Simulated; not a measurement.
# Se2Mo, a composed functional: a self-consistent calculation at fixed positions

Program: an electronic-structure code (development build), plane waves with its own PAW datasets. The cell is strained, with displaced atoms. It was generated, and needn't be a real material.

## Input

Lengths are in Å, energies in eV and positions fractional. Keys for the starting density, mixing and convergence are left out.

```yaml
crystal:
  lattice:
    - [3.240798, -0.003129, -0.004637]
    - [-1.623109, 2.812936, -0.003039]
    - [-1.630408, 0.926541, 6.392978]
  atoms:
    - { symbol: Se, position: [0.750081, 0.259377, 0.252995] }
    - { symbol: Mo, position: [0.326384, 0.646277, 0.000743] }
    - { symbol: Se, position: [0.588677, 0.403779, 0.751008] }
kpoints:
  mp_grid: { grid: [4, 4, 2], shift: [0, 0, 0] }
magnetization:
  spin_polarized: false
scf:
  occupations: { method: fermi_dirac }
hamiltonian:
  pseudopotentials: { kind: paw }
  xc:
    exchange: pbe
    correlation: pbe
    exx: { coeff: 0.365, omega: 0.111 }
basis:
  ecutwfc: 420
```

## Result

The hybrid ran on the mesh above. Its free energy and density were then corrected to a 6×6×3 mesh, by adding the change that a PBE run showed between the two meshes.

- Free energy: -15903.4568 eV per cell, -5301.1523 eV per atom (its zero depends on the PAW datasets)
- Valence electrons: 46
- k-points at the start of the run: 20
- Spin: not polarised

Electrons near each atom are the smooth valence density's integral over a sphere (radii in Å: Se 1.40, Mo 1.40). The spheres may overlap, only waves up to 11 Å⁻¹ are summed, and the values aren't ionic charges.

| Atom | Electrons |
|---|---|
| Se 1 | 15.30 |
| Mo 2 | 12.97 |
| Se 3 | 15.32 |

Long-wave Fourier components of the smooth valence density, as its integral over the cell times exp(-iG·r), in electrons:

| h k l | d, Å | Re | Im |
|---|---|---|---|
| 0 0 1 | 6.392 | 11.8 | -0.05 |
| 0 0 2 | 3.196 | -14.4 | 0.49 |
| 0 1 0 | 2.783 | -13.4 | -10.6 |
| 1 -1 -1 | 2.781 | -11.7 | -8.11 |
| 1 0 0 | 2.774 | -12.0 | 9.54 |
| 1 -1 0 | 2.696 | -8.95 | -3.71 |
| 1 0 -1 | 2.696 | -7.91 | 2.38 |
| 0 1 1 | 2.695 | -8.47 | -2.14 |
| 0 1 -1 | 2.429 | 0.40 | 11.9 |
| 1 -1 -2 | 2.425 | 2.95 | 14.7 |
| 1 0 1 | 2.417 | 1.64 | -13.2 |
| 1 0 -2 | 2.269 | 5.46 | -18.0 |
| 1 -1 1 | 2.266 | 5.52 | 17.0 |
| 0 1 2 | 2.263 | 4.96 | 17.8 |

This state isn't known to be the ground state.
